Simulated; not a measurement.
# CaMgCoSb2, a composed functional: a self-consistent calculation at fixed positions

Program: an electronic-structure code (development build), plane waves with its own PAW datasets. The cell is a crystal's, with a point defect. It was generated, and needn't be a real material.

## Input

Lengths are in Å, energies in eV and positions fractional. Keys for the starting density, mixing and convergence are left out.

```yaml
crystal:
  lattice:
    - [4.500633, 0.017903, -0.019342]
    - [-2.234812, 3.98616, 0.09266]
    - [-0.031463, 0.155872, 7.441337]
  atoms:
    - { symbol: Ca, position: [0.035792, 0.059949, 0.96872] }
    - { symbol: Mg, position: [0.378304, 0.675417, 0.618402] }
    - { symbol: Co, position: [0.729462, 0.383593, 0.356719] }
    - { symbol: Sb, position: [0.357476, 0.71594, 0.250907] }
    - { symbol: Sb, position: [0.749926, 0.434527, 0.735933] }
kpoints:
  mp_grid: { grid: [3, 3, 1], shift: [0, 0, 0] }
magnetization:
  spin_polarized: false
scf:
  occupations: { method: fermi_dirac }
hamiltonian:
  pseudopotentials: { kind: paw }
  xc: { exchange: pbe, correlation: pbe, exx: { coeff: 0.12 } }
basis:
  ecutwfc: 420
```

## Result

The hybrid ran on the mesh above. Its free energy and density were then corrected to a 5×5×3 mesh, by adding the change that a PBE run showed between the two meshes.

- Free energy: -21839.2073 eV per cell, -4367.8415 eV per atom (its zero depends on the PAW datasets)
- Valence electrons: 67
- k-points at the start of the run: 5
- Spin: not polarised

Electrons near each atom are the smooth valence density's integral over a sphere (radii in Å: Ca 1.40, Mg 1.40, Co 1.39, Sb 1.40). The spheres may overlap, only waves up to 11 Å⁻¹ are summed, and the values aren't ionic charges.

| Atom | Electrons |
|---|---|
| Ca 1 | 8.37 |
| Mg 2 | 9.06 |
| Co 3 | 16.24 |
| Sb 4 | 13.14 |
| Sb 5 | 13.34 |

Long-wave Fourier components of the smooth valence density, as its integral over the cell times exp(-iG·r), in electrons:

| h k l | d, Å | Re | Im |
|---|---|---|---|
| 0 0 1 | 7.436 | -9.49 | -4.70 |
| 0 1 0 | 3.992 | -20.2 | 1.32 |
| 1 0 0 | 3.934 | -7.60 | 9.52 |
| 1 -1 0 | 3.907 | -14.7 | -4.68 |
| 0 0 2 | 3.718 | -17.2 | 6.65 |
| 0 1 1 | 3.580 | 18.1 | -1.71 |
| 1 -1 -1 | 3.499 | 9.62 | -4.71 |
| 1 0 1 | 3.496 | 7.55 | -1.58 |
| 1 0 -1 | 3.459 | 14.4 | -11.7 |
| 0 1 -1 | 3.458 | 12.6 | -0.95 |
| 1 -1 1 | 3.419 | 15.6 | 11.2 |
| 0 1 2 | 2.779 | 29.6 | -6.70 |
| 1 -1 -2 | 2.732 | 0.06 | 6.74 |
| 1 0 2 | 2.720 | -4.62 | -0.60 |

This state isn't known to be the ground state.
